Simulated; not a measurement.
# F6TiPb2K, PBE: a self-consistent calculation at fixed positions

Program: an electronic-structure code (development build), plane waves with its own PAW datasets. The cell is a known structure type with other elements put in, at an estimated volume. It was generated, and needn't be a real material.

## Input

Lengths are in Å, energies in eV and positions fractional. Keys for the starting density, mixing and convergence are left out.

```yaml
crystal:
  lattice:
    - [0.0, 4.325965, 4.325965]
    - [4.325965, 0.0, 4.325965]
    - [4.325965, 4.325965, 0.0]
  atoms:
    - { symbol: F, position: [0.7807, 0.2193, 0.2193] }
    - { symbol: F, position: [0.2193, 0.7807, 0.2193] }
    - { symbol: F, position: [0.2193, 0.7807, 0.7807] }
    - { symbol: F, position: [0.7807, 0.2193, 0.7807] }
    - { symbol: F, position: [0.2193, 0.2193, 0.7807] }
    - { symbol: F, position: [0.7807, 0.7807, 0.2193] }
    - { symbol: Ti, position: [0.0, 0.0, 0.0] }
    - { symbol: Pb, position: [0.25, 0.25, 0.25] }
    - { symbol: Pb, position: [0.75, 0.75, 0.75] }
    - { symbol: K, position: [0.5, 0.5, 0.5] }
kpoints:
  mp_grid: { grid: [4, 4, 4], shift: [0.0, 0.0, 0.0] }
magnetization:
  spin_polarized: false
scf:
  occupations: { method: fermi_dirac }
  lower_state_search: "off"
hamiltonian:
  pseudopotentials: { kind: paw }
  xc: pbe
total_charge: -1
basis:
  ecutwfc: 420
```

## Result

- Free energy: -32697.0060 eV per cell, -3269.7006 eV per atom (its zero depends on the PAW datasets)
- Energy extrapolated to zero smearing: -32696.8624 eV per cell
- Valence electrons: 92
- k-points at the start of the run: 8
- Spin: not polarised

Electrons near each atom are the smooth valence density's integral over a sphere (radii in Å: F 0.96, Ti 1.40, Pb 1.40, K 1.40). The spheres may overlap, only waves up to 11 Å⁻¹ are summed, and the values aren't ionic charges.

| Atom | Electrons |
|---|---|
| F 1 | 6.74 |
| F 2 | 6.74 |
| F 3 | 6.74 |
| F 4 | 6.74 |
| F 5 | 6.74 |
| F 6 | 6.74 |
| Ti 7 | 12.36 |
| Pb 8 | 11.92 |
| Pb 9 | 11.92 |
| K 10 | 8.03 |

Long-wave Fourier components of the smooth valence density, as its integral over the cell times exp(-iG·r), in electrons:

| h k l | d, Å | Re | Im |
|---|---|---|---|
| 0 0 1 | 4.995 | 9.94 | 0.00 |
| 0 1 0 | 4.995 | 9.94 | 0.00 |
| 1 0 0 | 4.995 | 9.94 | 0.00 |
| 1 1 1 | 4.995 | 9.94 | 0.00 |
| 0 1 1 | 4.326 | 8.99 | 0.00 |
| 1 0 1 | 4.326 | 8.99 | 0.00 |
| 1 1 0 | 4.326 | 8.99 | 0.00 |
| 0 1 -1 | 3.059 | 18.2 | 0.00 |
| 1 0 -1 | 3.059 | 18.2 | 0.00 |
| 1 1 2 | 3.059 | 18.2 | 0.00 |
| 1 -1 0 | 3.059 | 18.2 | 0.00 |
| 1 2 1 | 3.059 | 18.2 | 0.00 |
| 2 1 1 | 3.059 | 18.2 | 0.00 |
| 0 1 2 | 2.609 | 0.39 | 0.00 |

This state isn't known to be the ground state.
